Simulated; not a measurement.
# F6TlCs3, r2SCAN: a self-consistent calculation at fixed positions

Program: an electronic-structure code (development build), plane waves with its own PAW datasets. The cell is disordered. It was generated, and needn't be a real material.

## Input

Lengths are in Å, energies in eV and positions fractional. Keys for the starting density, mixing and convergence are left out.

```yaml
crystal:
  lattice:
    - [6.530476, 0.727473, -0.827344]
    - [0.607021, 5.658018, -0.256589]
    - [-0.540417, 0.477678, 6.605028]
  atoms:
    - { symbol: F, position: [0.717159, 0.927188, 0.703633] }
    - { symbol: F, position: [0.809359, 0.13068, 0.54835] }
    - { symbol: F, position: [0.087261, 0.328475, 0.527833] }
    - { symbol: F, position: [0.751376, 0.955017, 0.963363] }
    - { symbol: Tl, position: [0.47853, 0.285594, 0.670787] }
    - { symbol: F, position: [0.973, 0.874245, 0.31637] }
    - { symbol: F, position: [0.643212, 0.422221, 0.438738] }
    - { symbol: Cs, position: [0.212567, 0.848649, 0.7268] }
    - { symbol: Cs, position: [0.523971, 0.915476, 0.280505] }
    - { symbol: Cs, position: [0.905257, 0.426558, 0.977282] }
kpoints:
  mp_grid: { grid: [3, 3, 3], shift: [0.0, 0.5, 0.0] }
magnetization:
  spin_polarized: false
scf:
  occupations: { method: fermi_dirac }
  lower_state_search: "off"
hamiltonian:
  pseudopotentials: { kind: paw }
  xc: r2scan
basis:
  ecutwfc: 500
```

## Result

- Free energy: -33372.4775 eV per cell, -3337.2477 eV per atom (its zero depends on the PAW datasets)
- Energy extrapolated to zero smearing: -33372.4338 eV per cell
- Valence electrons: 82
- k-points at the start of the run: 14
- Spin: not polarised

Electrons near each atom are the smooth valence density's integral over a sphere (radii in Å: F 0.96, Tl 1.40, Cs 1.40). The spheres may overlap, only waves up to 11 Å⁻¹ are summed, and the values aren't ionic charges.

| Atom | Electrons |
|---|---|
| F 1 | 6.65 |
| F 2 | 6.58 |
| F 3 | 6.64 |
| F 4 | 6.62 |
| Tl 5 | 11.30 |
| F 6 | 6.63 |
| F 7 | 6.66 |
| Cs 8 | 6.69 |
| Cs 9 | 6.70 |
| Cs 10 | 6.67 |

Long-wave Fourier components of the smooth valence density, as its integral over the cell times exp(-iG·r), in electrons:

| h k l | d, Å | Re | Im |
|---|---|---|---|
| 0 0 1 | 6.501 | -18.5 | 13.0 |
| 1 0 0 | 6.323 | -0.72 | 19.2 |
| 0 1 0 | 5.546 | 13.5 | -9.05 |
| 1 0 -1 | 5.085 | 2.56 | 6.79 |
| 1 1 0 | 4.739 | 2.42 | 13.8 |
| 0 1 1 | 4.359 | 11.1 | 14.2 |
| 1 0 1 | 4.128 | 3.48 | -4.44 |
| 0 1 -1 | 4.092 | -6.81 | 11.0 |
| 1 1 -1 | 4.024 | -0.30 | -2.21 |
| 1 -1 0 | 3.766 | -0.40 | 4.49 |
| 1 1 1 | 3.660 | -18.2 | -1.96 |
| 1 -1 -1 | 3.522 | -1.37 | 4.06 |
| 0 0 2 | 3.251 | 3.10 | -2.34 |
| 1 0 -2 | 3.168 | 13.7 | 4.67 |

This state isn't known to be the ground state.
